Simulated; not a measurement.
# Gd4Co8B8, PBE: a self-consistent calculation at fixed positions

Program: an electronic-structure code (development build), plane waves with its own PAW datasets. The cell is strained, with displaced atoms. It was generated, and needn't be a real material.

## Input

Lengths are in Å, energies in eV and positions fractional. Keys for the starting density, mixing and convergence are left out.

```yaml
crystal:
  lattice:
    - [1.778871, 1.788775, 4.67718]
    - [7.123591, -0.001514, -0.002512]
    - [1.78141, 5.344257, -4.66974]
  atoms:
    - { symbol: Gd, position: [0.994763, 0.991841, 0.007557] }
    - { symbol: Gd, position: [0.009456, 0.479741, 0.021044] }
    - { symbol: Gd, position: [0.473736, 0.258705, 0.485505] }
    - { symbol: Gd, position: [0.483484, 0.726005, 0.503505] }
    - { symbol: Co, position: [0.141748, 0.062595, 0.633379] }
    - { symbol: Co, position: [0.13858, 0.559133, 0.599738] }
    - { symbol: Co, position: [0.610385, 0.314418, 0.134042] }
    - { symbol: Co, position: [0.615033, 0.810002, 0.121924] }
    - { symbol: Co, position: [0.377721, 0.176033, 0.877327] }
    - { symbol: Co, position: [0.362707, 0.686959, 0.882041] }
    - { symbol: Co, position: [0.864117, 0.444004, 0.372739] }
    - { symbol: Co, position: [0.881451, 0.948373, 0.363456] }
    - { symbol: B, position: [0.068561, 0.161941, 0.296051] }
    - { symbol: B, position: [0.050923, 0.651404, 0.312694] }
    - { symbol: B, position: [0.550601, 0.411536, 0.803764] }
    - { symbol: B, position: [0.558917, 0.902329, 0.822029] }
    - { symbol: B, position: [0.437483, 0.092795, 0.199265] }
    - { symbol: B, position: [0.423659, 0.59506, 0.190981] }
    - { symbol: B, position: [0.944567, 0.346378, 0.687169] }
    - { symbol: B, position: [0.931736, 0.848532, 0.687124] }
kpoints:
  mp_grid: { grid: [4, 3, 3], shift: [0.0, 0.0, 0.5] }
magnetization:
  spin_polarized: false
scf:
  occupations: { method: fermi_dirac }
  lower_state_search: "off"
hamiltonian:
  pseudopotentials: { kind: paw }
  xc: pbe
basis:
  ecutwfc: 420
```

## Result

- Free energy: -79564.7863 eV per cell, -3978.2393 eV per atom (its zero depends on the PAW datasets)
- Energy extrapolated to zero smearing: -79563.1358 eV per cell
- Valence electrons: 232
- k-points at the start of the run: 19
- Spin: not polarised

Electrons near each atom are the smooth valence density's integral over a sphere (radii in Å: Gd 1.40, Co 1.39, B 1.15). The spheres may overlap, only waves up to 11 Å⁻¹ are summed, and the values aren't ionic charges.

| Atom | Electrons |
|---|---|
| Gd 1 | 15.97 |
| Gd 2 | 16.00 |
| Gd 3 | 16.04 |
| Gd 4 | 16.04 |
| Co 5 | 17.13 |
| Co 6 | 17.33 |
| Co 7 | 17.22 |
| Co 8 | 17.23 |
| Co 9 | 17.20 |
| Co 10 | 17.17 |
| Co 11 | 17.28 |
| Co 12 | 17.15 |
| B 13 | 2.83 |
| B 14 | 3.01 |
| B 15 | 2.78 |
| B 16 | 2.88 |
| B 17 | 2.83 |
| B 18 | 2.88 |
| B 19 | 2.77 |
| B 20 | 2.66 |

Long-wave Fourier components of the smooth valence density, as its integral over the cell times exp(-iG·r), in electrons:

| h k l | d, Å | Re | Im |
|---|---|---|---|
| 0 0 1 | 6.660 | 0.11 | -7.51 |
| 0 1 0 | 6.286 | -2.69 | -1.41 |
| 0 1 1 | 5.673 | 5.14 | 4.57 |
| 1 1 0 | 4.852 | 2.88 | 0.05 |
| 1 0 0 | 4.700 | -3.08 | -8.45 |
| 1 0 -1 | 4.676 | -62.1 | 5.61 |
| 1 1 -1 | 4.092 | -5.53 | -0.63 |
| 0 1 -1 | 3.933 | 7.47 | -3.18 |
| 1 1 1 | 3.771 | 1.61 | -1.64 |
| 0 1 2 | 3.494 | -6.39 | 6.61 |
| 1 -1 -1 | 3.484 | -1.12 | 1.69 |
| 1 0 1 | 3.335 | 37.6 | 1.03 |
| 0 0 2 | 3.330 | 36.8 | -1.91 |
| 0 2 1 | 3.329 | 33.9 | 5.04 |

This state isn't known to be the ground state.
